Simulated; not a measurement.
# AgAl3Lu2Ge4, PBE: a self-consistent calculation at fixed positions

Program: an electronic-structure code (development build), plane waves with its own PAW datasets. The cell is a crystal's, with a point defect. It was generated, and needn't be a real material.

## Input

Lengths are in Å, energies in eV and positions fractional. Keys for the starting density, mixing and convergence are left out.

```yaml
crystal:
  lattice:
    - [6.323136, 3.66276, 0.012435]
    - [-2.082364, 3.618856, 0.013344]
    - [-0.000722, 0.024084, 6.777496]
  atoms:
    - { symbol: Ag, position: [0.152115, 0.538061, 0.623265] }
    - { symbol: Al, position: [0.647232, 0.983954, 0.626894] }
    - { symbol: Al, position: [0.371665, 0.970415, 0.358219] }
    - { symbol: Al, position: [0.819516, 0.437789, 0.429031] }
    - { symbol: Lu, position: [0.005582, 0.982645, 0.029453] }
    - { symbol: Lu, position: [0.498149, 0.468864, 0.941728] }
    - { symbol: Ge, position: [0.124491, 0.451463, 0.261736] }
    - { symbol: Ge, position: [0.683147, 0.044606, 0.221672] }
    - { symbol: Ge, position: [0.332545, 0.980695, 0.762329] }
    - { symbol: Ge, position: [0.842873, 0.415874, 0.719979] }
kpoints:
  mp_grid: { grid: [3, 4, 3], shift: [0.5, 0.5, 0.0] }
magnetization:
  spin_polarized: false
scf:
  occupations: { method: fermi_dirac }
  lower_state_search: "off"
hamiltonian:
  pseudopotentials: { kind: paw }
  xc: pbe
basis:
  ecutwfc: 420
```

## Result

- Free energy: -55847.3301 eV per cell, -5584.7330 eV per atom (its zero depends on the PAW datasets)
- Energy extrapolated to zero smearing: -55847.2981 eV per cell
- Valence electrons: 134
- k-points at the start of the run: 18
- Spin: not polarised

Electrons near each atom are the smooth valence density's integral over a sphere (radii in Å: Ag 1.40, Al 1.40, Lu 1.40, Ge 1.40). The spheres may overlap, only waves up to 11 Å⁻¹ are summed, and the values aren't ionic charges.

| Atom | Electrons |
|---|---|
| Ag 1 | 18.29 |
| Al 2 | 2.24 |
| Al 3 | 1.92 |
| Al 4 | 2.72 |
| Lu 5 | 22.86 |
| Lu 6 | 22.88 |
| Ge 7 | 13.19 |
| Ge 8 | 13.17 |
| Ge 9 | 13.27 |
| Ge 10 | 13.55 |

Long-wave Fourier components of the smooth valence density, as its integral over the cell times exp(-iG·r), in electrons:

| h k l | d, Å | Re | Im |
|---|---|---|---|
| 1 0 0 | 7.307 | 12.8 | -11.0 |
| 0 0 1 | 6.777 | 26.3 | 15.0 |
| 1 0 1 | 4.978 | 2.79 | -1.54 |
| 1 0 -1 | 4.961 | -18.9 | 15.1 |
| 0 1 0 | 4.175 | -11.6 | -9.27 |
| 2 0 0 | 3.654 | 15.4 | -13.2 |
| 1 1 0 | 3.630 | 15.2 | 12.4 |
| 1 -1 0 | 3.621 | -3.37 | 7.10 |
| 0 1 1 | 3.565 | 12.8 | -20.6 |
| 0 1 -1 | 3.545 | 18.4 | 14.9 |
| 0 0 2 | 3.389 | -8.68 | -11.9 |
| 2 0 1 | 3.221 | 11.0 | 3.60 |
| 2 0 -1 | 3.212 | 62.7 | 8.33 |
| 1 1 1 | 3.209 | 60.8 | 4.54 |

This state isn't known to be the ground state.
